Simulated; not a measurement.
# H4Mg2, a composed functional: a self-consistent calculation at fixed positions

Program: an electronic-structure code (development build), plane waves with its own PAW datasets. The cell is strained, with displaced atoms. It was generated, and needn't be a real material.

## Input

Lengths are in Å, energies in eV and positions fractional. Keys for the starting density, mixing and convergence are left out.

```yaml
crystal:
  lattice:
    - [4.645508, -0.083124, 0.016489]
    - [-0.083124, 4.539976, 0.019133]
    - [0.011027, 0.012795, 3.016334]
  atoms:
    - { symbol: H, position: [0.291174, 0.293717, 0.010001] }
    - { symbol: H, position: [0.203408, 0.816719, 0.517984] }
    - { symbol: H, position: [0.701298, 0.700882, 0.976969] }
    - { symbol: H, position: [0.796438, 0.181568, 0.501315] }
    - { symbol: Mg, position: [0.007217, 0.995069, 0.971984] }
    - { symbol: Mg, position: [0.500425, 0.495824, 0.524382] }
kpoints:
  mp_grid: { grid: [4, 4, 6], shift: [0.0, 0.0, 0.0] }
magnetization:
  spin_polarized: false
scf:
  occupations: { method: fermi_dirac, width: 0.0348 }
  lower_state_search: "off"
hamiltonian:
  pseudopotentials: { kind: paw }
  xc: { exchange: r2scan, correlation: pbesol }
basis:
  ecutwfc: 500
```

## Result

- Free energy: -3923.2473 eV per cell, -653.8745 eV per atom (its zero depends on the PAW datasets)
- Energy extrapolated to zero smearing: -3923.2473 eV per cell
- Valence electrons: 24
- k-points at the start of the run: 52
- Spin: not polarised

Electrons near each atom are the smooth valence density's integral over a sphere (radii in Å: H 0.66, Mg 1.40). The spheres may overlap, only waves up to 11 Å⁻¹ are summed, and the values aren't ionic charges.

| Atom | Electrons |
|---|---|
| H 1 | 0.71 |
| H 2 | 0.71 |
| H 3 | 0.71 |
| H 4 | 0.70 |
| Mg 5 | 9.05 |
| Mg 6 | 8.93 |

Long-wave Fourier components of the smooth valence density, as its integral over the cell times exp(-iG·r), in electrons:

| h k l | d, Å | Re | Im |
|---|---|---|---|
| 1 0 0 | 4.643 | 0.03 | -0.36 |
| 0 1 0 | 4.538 | 0.25 | 0.03 |
| 1 -1 0 | 3.306 | 15.1 | -0.76 |
| 1 1 0 | 3.188 | 14.7 | 0.01 |
| 0 0 1 | 3.016 | -0.01 | 2.53 |
| 1 0 1 | 2.538 | 12.1 | -0.17 |
| 0 1 1 | 2.522 | 11.6 | 0.51 |
| 1 0 -1 | 2.521 | 12.1 | -0.48 |
| 0 1 -1 | 2.502 | 12.0 | 0.18 |
| 2 0 0 | 2.322 | 10.4 | -0.67 |
| 0 2 0 | 2.269 | 10.6 | 0.67 |
| 1 -1 -1 | 2.229 | 1.98 | -2.30 |
| 1 -1 1 | 2.227 | 2.29 | 1.74 |
| 1 1 1 | 2.203 | -2.17 | 1.77 |

This state isn't known to be the ground state.
